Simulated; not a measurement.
# Cu3SbSe4, PBE: a self-consistent calculation at fixed positions

Program: an electronic-structure code (development build), plane waves with its own PAW datasets. The cell matches entry 8104120 of the Crystallography Open Database, at 1.040 times its volume per atom.

## Input

Lengths are in Å, energies in eV and positions fractional. Keys for the starting density, mixing and convergence are left out.

```yaml
crystal:
  lattice:
    - [0.0, 5.736077, 0.0]
    - [5.736077, 0.0, 0.0]
    - [2.868039, 2.868039, -5.7149]
  atoms:
    - { symbol: Cu, position: [0.5, 0.5, 0.0] }
    - { symbol: Sb, position: [0.0, 0.0, 0.0] }
    - { symbol: Se, position: [0.61081, 0.61081, 0.26258] }
    - { symbol: Se, position: [0.38919, 0.87339, 0.73742] }
    - { symbol: Se, position: [0.12661, 0.12661, 0.26258] }
    - { symbol: Se, position: [0.87339, 0.38919, 0.73742] }
    - { symbol: Cu, position: [0.75, 0.25, 0.5] }
    - { symbol: Cu, position: [0.25, 0.75, 0.5] }
kpoints:
  mp_grid: { grid: [4, 4, 3], shift: [0.0, 0.0, 0.5] }
magnetization:
  spin_polarized: false
scf:
  occupations: { method: fermi_dirac, width: 0.0371 }
  lower_state_search: "off"
hamiltonian:
  pseudopotentials: { kind: paw }
  xc: pbe
basis:
  ecutwfc: 420
```

## Result

- Free energy: -48237.6827 eV per cell, -6029.7103 eV per atom (its zero depends on the PAW datasets)
- Energy extrapolated to zero smearing: -48237.6776 eV per cell
- Valence electrons: 136
- k-points at the start of the run: 17
- Spin: not polarised

Electrons near each atom are the smooth valence density's integral over a sphere (radii in Å: Cu 1.40, Sb 1.40, Se 1.40). The spheres may overlap, only waves up to 11 Å⁻¹ are summed, and the values aren't ionic charges.

| Atom | Electrons |
|---|---|
| Cu 1 | 18.48 |
| Sb 2 | 13.11 |
| Se 3 | 15.06 |
| Se 4 | 15.06 |
| Se 5 | 15.06 |
| Se 6 | 15.06 |
| Cu 7 | 18.54 |
| Cu 8 | 18.54 |

Long-wave Fourier components of the smooth valence density, as its integral over the cell times exp(-iG·r), in electrons:

| h k l | d, Å | Re | Im |
|---|---|---|---|
| 0 0 1 | 5.715 | -9.46 | 0.00 |
| 0 1 1 | 5.127 | -7.02 | 0.00 |
| 1 0 1 | 5.127 | -7.02 | 0.00 |
| 0 1 0 | 5.127 | -7.02 | 0.00 |
| 1 0 0 | 5.127 | -7.02 | 0.00 |
| 1 -1 0 | 4.056 | -5.47 | 0.00 |
| 1 1 1 | 4.056 | -5.47 | 0.00 |
| 1 -1 1 | 3.308 | 55.0 | -45.8 |
| 1 -1 -1 | 3.308 | 55.0 | 45.8 |
| 1 1 0 | 3.308 | 55.0 | -45.8 |
| 1 1 2 | 3.308 | 55.0 | 45.8 |
| 0 1 2 | 3.174 | -4.09 | 0.00 |
| 0 1 -1 | 3.174 | -4.09 | 0.00 |
| 1 0 2 | 3.174 | -4.09 | 0.00 |

This state isn't known to be the ground state.
